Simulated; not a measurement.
# Pb2Sb2O3Cl2, HSE06: a self-consistent calculation at fixed positions

Program: an electronic-structure code (development build), plane waves with its own PAW datasets. The cell is a crystal's, with a point defect. It was generated, and needn't be a real material.

## Input

Lengths are in Å, energies in eV and positions fractional. Keys for the starting density, mixing and convergence are left out.

```yaml
crystal:
  lattice:
    - [5.611089, -0.005079, -0.01542]
    - [2.811094, -6.075578, 0.048611]
    - [0.014993, 0.050116, -5.196202]
  atoms:
    - { symbol: Pb, position: [0.362726, 0.241004, 0.756956] }
    - { symbol: Pb, position: [0.601889, 0.77334, 0.224987] }
    - { symbol: Sb, position: [0.073956, 0.834295, 0.739925] }
    - { symbol: Sb, position: [0.926927, 0.154879, 0.243826] }
    - { symbol: O, position: [0.20679, 0.00099, 7.1e-05] }
    - { symbol: O, position: [0.756995, 0.010745, 0.995973] }
    - { symbol: O, position: [0.222046, 0.01929, 0.475234] }
    - { symbol: Cl, position: [0.739007, 0.500346, 0.756148] }
    - { symbol: Cl, position: [0.255185, 0.507135, 0.238574] }
kpoints:
  mp_grid: { grid: [2, 2, 2], shift: [0, 0, 0] }
magnetization:
  spin_polarized: false
scf:
  occupations: { method: fermi_dirac }
hamiltonian:
  pseudopotentials: { kind: paw }
  xc: hse06
basis:
  ecutwfc: 420
```

## Result

The hybrid ran on the mesh above. Its free energy and density were then corrected to a 4×3×4 mesh, by adding the change that a PBE run showed between the two meshes.

- Free energy: -40659.9041 eV per cell, -4517.7671 eV per atom (its zero depends on the PAW datasets)
- Valence electrons: 90
- k-points at the start of the run: 8
- Spin: not polarised

Electrons near each atom are the smooth valence density's integral over a sphere (radii in Å: Pb 1.40, Sb 1.40, O 0.95, Cl 1.28). The spheres may overlap, only waves up to 11 Å⁻¹ are summed, and the values aren't ionic charges.

| Atom | Electrons |
|---|---|
| Pb 1 | 11.80 |
| Pb 2 | 11.83 |
| Sb 3 | 13.07 |
| Sb 4 | 13.51 |
| O 5 | 5.84 |
| O 6 | 5.75 |
| O 7 | 5.78 |
| Cl 8 | 6.23 |
| Cl 9 | 6.23 |

Long-wave Fourier components of the smooth valence density, as its integral over the cell times exp(-iG·r), in electrons:

| h k l | d, Å | Re | Im |
|---|---|---|---|
| 0 1 0 | 6.072 | 20.7 | -0.46 |
| 0 0 1 | 5.196 | 7.89 | -0.63 |
| 1 1 0 | 5.097 | 7.43 | -5.63 |
| 1 0 0 | 5.090 | 7.87 | -6.85 |
| 0 1 -1 | 3.985 | 3.99 | 2.46 |
| 0 1 1 | 3.911 | 5.23 | -1.73 |
| 1 0 1 | 3.660 | 10.3 | 6.69 |
| 1 1 -1 | 3.644 | 14.2 | 5.05 |
| 1 1 1 | 3.634 | -14.0 | 2.57 |
| 1 0 -1 | 3.612 | -12.2 | 4.80 |
| 1 2 0 | 3.286 | 10.6 | -4.34 |
| 1 -1 0 | 3.280 | 14.3 | -2.79 |
| 0 2 0 | 3.036 | -1.70 | -1.28 |
| 2 1 0 | 2.805 | 24.4 | 0.57 |

This state isn't known to be the ground state.
